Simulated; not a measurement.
# N2Ti2I2, a composed functional: a self-consistent calculation at fixed positions

Program: an electronic-structure code (development build), plane waves with its own PAW datasets. The cell is strained, with displaced atoms. It was generated, and needn't be a real material.

## Input

Lengths are in Å, energies in eV and positions fractional. Keys for the starting density, mixing and convergence are left out.

```yaml
crystal:
  lattice:
    - [3.82643, -0.056208, 0.016295]
    - [-0.050133, 3.392698, -0.070496]
    - [0.037026, -0.179599, 8.707089]
  atoms:
    - { symbol: "N", position: [0.994071, 0.007373, 0.972821] }
    - { symbol: "N", position: [0.502255, 0.495289, 0.035539] }
    - { symbol: Ti, position: [0.998367, 0.506772, 0.067756] }
    - { symbol: Ti, position: [0.479816, 0.987474, 0.921996] }
    - { symbol: I, position: [0.974623, 0.995941, 0.320301] }
    - { symbol: I, position: [0.506063, 0.498504, 0.678914] }
kpoints:
  mp_grid: { grid: [5, 5, 2], shift: [0.0, 0.0, 0.0] }
magnetization:
  spin_polarized: false
scf:
  occupations: { method: fermi_dirac, width: 0.0328 }
  lower_state_search: "off"
hamiltonian:
  pseudopotentials: { kind: paw }
  xc: { exchange: slater, correlation: pbe }
total_charge: 2
basis:
  ecutwfc: 420
```

## Result

- Free energy: -20205.7186 eV per cell, -3367.6198 eV per atom (its zero depends on the PAW datasets)
- Energy extrapolated to zero smearing: -20205.7108 eV per cell
- Valence electrons: 66
- k-points at the start of the run: 26
- Spin: not polarised

Electrons near each atom are the smooth valence density's integral over a sphere (radii in Å: N 1.02, Ti 1.40, I 1.40). The spheres may overlap, only waves up to 11 Å⁻¹ are summed, and the values aren't ionic charges.

| Atom | Electrons |
|---|---|
| N 1 | 5.01 |
| N 2 | 4.94 |
| Ti 3 | 12.04 |
| Ti 4 | 11.76 |
| I 5 | 14.70 |
| I 6 | 14.75 |

Long-wave Fourier components of the smooth valence density, as its integral over the cell times exp(-iG·r), in electrons:

| h k l | d, Å | Re | Im |
|---|---|---|---|
| 0 0 1 | 8.701 | 15.7 | 0.35 |
| 0 0 2 | 4.351 | 2.59 | 0.21 |
| 1 0 0 | 3.825 | -0.07 | 1.54 |
| 1 0 1 | 3.511 | 2.17 | -27.3 |
| 1 0 -1 | 3.492 | -1.29 | 24.1 |
| 0 1 0 | 3.389 | -0.05 | 0.87 |
| 0 1 -1 | 3.203 | -0.33 | 11.5 |
| 0 1 1 | 3.115 | 0.05 | -10.3 |
| 0 0 3 | 2.900 | 27.0 | -0.04 |
| 1 0 2 | 2.884 | 0.78 | 4.78 |
| 1 0 -2 | 2.862 | 1.01 | -7.75 |
| 0 1 -2 | 2.729 | -0.16 | -26.9 |
| 0 1 2 | 2.622 | -1.03 | 26.1 |
| 1 -1 0 | 2.574 | 10.6 | 0.23 |

This state isn't known to be the ground state.
